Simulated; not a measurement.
# Co4Tb2, PBE +U: a self-consistent calculation at fixed positions

Program: an electronic-structure code (development build), plane waves with its own PAW datasets. The cell matches entry 1525492 of the Crystallography Open Database, at 1.045 times its volume per atom.

## Input

Lengths are in Å, energies in eV and positions fractional. Keys for the starting density, mixing and convergence are left out.

```yaml
crystal:
  lattice:
    - [2.58289513, 1.49123882, 4.23547102]
    - [-2.58289513, 1.49123882, 4.23547102]
    - [0.0, -2.98246749, 4.23547102]
  atoms:
    - { symbol: Co, position: [0.5, 0.5, 0.0], spin: 3.0 }
    - { symbol: Co, position: [0.0, 0.5, 0.5], spin: 3.0 }
    - { symbol: Co, position: [0.5, 0.0, 0.5], spin: 3.0 }
    - { symbol: Co, position: [0.5, 0.5, 0.5], spin: 3.0 }
    - { symbol: Tb, position: [0.125, 0.125, 0.125], spin: 6.0 }
    - { symbol: Tb, position: [0.875, 0.875, 0.875], spin: 6.0 }
kpoints:
  mp_grid: { grid: [4, 4, 4], shift: [0.5, 0.5, 0.5] }
magnetization:
  spin_polarized: true
scf:
  occupations: { method: methfessel_paxton, width: 0.129 }
hamiltonian:
  pseudopotentials: { kind: paw }
  xc: pbe
  hubbard:
    projectors: all-electron-ortho-atomic
    sites:
      - { species: Co, l: d, u_eff: 5.59 }
      - { species: Tb, l: f, u_eff: 5.8 }
basis:
  ecutwfc: 420
```

## Result

- Free energy: -40381.0383 eV per cell, -6730.1730 eV per atom (its zero depends on the PAW datasets)
- Energy extrapolated to zero smearing: -40381.0390 eV per cell
- Valence electrons: 106
- k-points at the start of the run: 32 (the crystal's symmetry wasn't imposed)
- Spin: collinear
- Total spin moment of the cell: about 5.8 μB

Electrons near each atom are the smooth valence density's integral over a sphere (radii in Å: Co 1.39, Tb 1.40). The spheres may overlap, only waves up to 11 Å⁻¹ are summed, and the values aren't ionic charges. The spin moments are the program's own, from other spheres that don't overlap.

| Atom | Electrons | Spin moment, μB |
|---|---|---|
| Co 1 | 16.63 | -1.87 |
| Co 2 | 16.62 | -1.87 |
| Co 3 | 16.64 | -1.86 |
| Co 4 | 16.62 | -1.86 |
| Tb 5 | 16.93 | 6.34 |
| Tb 6 | 16.93 | 6.34 |

Long-wave Fourier components of the smooth valence density, as its integral over the cell times exp(-iG·r), in electrons:

| h k l | d, Å | Re | Im |
|---|---|---|---|
| 1 1 1 | 4.236 | 8.73 | 0.00 |
| 1 0 0 | 4.220 | -8.74 | 0.00 |
| 0 1 0 | 4.220 | -8.71 | 0.00 |
| 0 0 1 | 4.220 | -8.74 | 0.00 |
| 2 1 1 | 2.590 | -20.2 | 0.00 |
| 1 2 1 | 2.590 | -20.2 | 0.00 |
| 1 1 2 | 2.590 | -20.2 | 0.00 |
| 1 0 -1 | 2.583 | 20.1 | 0.00 |
| 0 1 -1 | 2.583 | 20.1 | 0.00 |
| 1 -1 0 | 2.583 | 20.1 | 0.00 |
| 2 2 1 | 2.210 | -32.9 | 0.00 |
| 1 2 2 | 2.210 | -33.0 | 0.00 |
| 2 1 2 | 2.210 | -32.9 | 0.00 |
| 1 2 0 | 2.205 | -32.8 | 0.00 |

This state isn't known to be the ground state. An open f shell has many self-consistent states, and a run often ends in a higher one.
